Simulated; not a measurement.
# Pb2Cs2I4Br2, r2SCAN: a self-consistent calculation at fixed positions

Program: an electronic-structure code (development build), plane waves with its own PAW datasets. The cell is a slab in vacuum. It was generated, and needn't be a real material.

## Input

Lengths are in Å, energies in eV and positions fractional. Keys for the starting density, mixing and convergence are left out.

```yaml
crystal:
  lattice:
    - [15.839276, 0.0, 0.0]
    - [0.135825, -5.936237, 0.0]
    - [0.0, 0.0, 19.86882161]
  atoms:
    - { symbol: Pb, position: [0.008532, 0.965554, 0.56059725] }
    - { symbol: Pb, position: [0.504264, 0.940139, 0.56080785] }
    - { symbol: Cs, position: [0.234298, 0.282708, 0.55567274] }
    - { symbol: Cs, position: [0.773084, 0.602498, 0.56865704] }
    - { symbol: I, position: [0.147942, 0.044426, 0.43110946] }
    - { symbol: I, position: [0.652831, 0.978698, 0.44880768] }
    - { symbol: I, position: [0.833817, 0.003135, 0.42153056] }
    - { symbol: I, position: [0.379066, 0.990639, 0.42591757] }
    - { symbol: Br, position: [0.003024, 0.457227, 0.57846944] }
    - { symbol: Br, position: [0.503138, 0.541459, 0.54645278] }
kpoints:
  mp_grid: { grid: [2, 3, 1], shift: [0.0, 0.5, 0.0] }
magnetization:
  spin_polarized: false
scf:
  occupations: { method: fermi_dirac }
hamiltonian:
  pseudopotentials: { kind: paw }
  xc: r2scan
basis:
  ecutwfc: 500
```

## Result

- Free energy: -70917.2702 eV per cell, -7091.7270 eV per atom (its zero depends on the PAW datasets)
- Energy extrapolated to zero smearing: -70917.1962 eV per cell
- Valence electrons: 128
- k-points at the start of the run: 4
- Spin: not polarised

Electrons near each atom are the smooth valence density's integral over a sphere (radii in Å: Pb 1.40, Cs 1.40, I 1.40, Br 1.40). The spheres may overlap, only waves up to 11 Å⁻¹ are summed, and the values aren't ionic charges.

| Atom | Electrons |
|---|---|
| Pb 1 | 11.79 |
| Pb 2 | 11.99 |
| Cs 3 | 6.70 |
| Cs 4 | 6.67 |
| I 5 | 15.06 |
| I 6 | 15.06 |
| I 7 | 15.05 |
| I 8 | 15.04 |
| Br 9 | 6.09 |
| Br 10 | 6.22 |

Long-wave Fourier components of the smooth valence density, as its integral over the cell times exp(-iG·r), in electrons:

| h k l | d, Å | Re | Im |
|---|---|---|---|
| 0 0 1 | 19.869 | -115 | -6.32 |
| 1 0 0 | 15.835 | -1.25 | 2.72 |
| 1 0 1 | 12.383 | 2.05 | -0.24 |
| 1 0 -1 | 12.383 | 2.12 | -4.83 |
| 0 0 2 | 9.934 | 81.1 | 10.9 |
| 1 0 2 | 8.415 | -4.31 | -1.77 |
| 1 0 -2 | 8.415 | -3.91 | 5.95 |
| 2 0 0 | 7.918 | 6.64 | -2.25 |
| 2 0 1 | 7.355 | -3.15 | 18.7 |
| 2 0 -1 | 7.355 | -9.33 | -12.1 |
| 0 0 3 | 6.623 | -36.3 | -12.4 |
| 2 0 2 | 6.192 | 0.61 | -32.8 |
| 2 0 -2 | 6.192 | 9.71 | 21.1 |
| 1 0 3 | 6.110 | 7.05 | 2.73 |

This state isn't known to be the ground state.
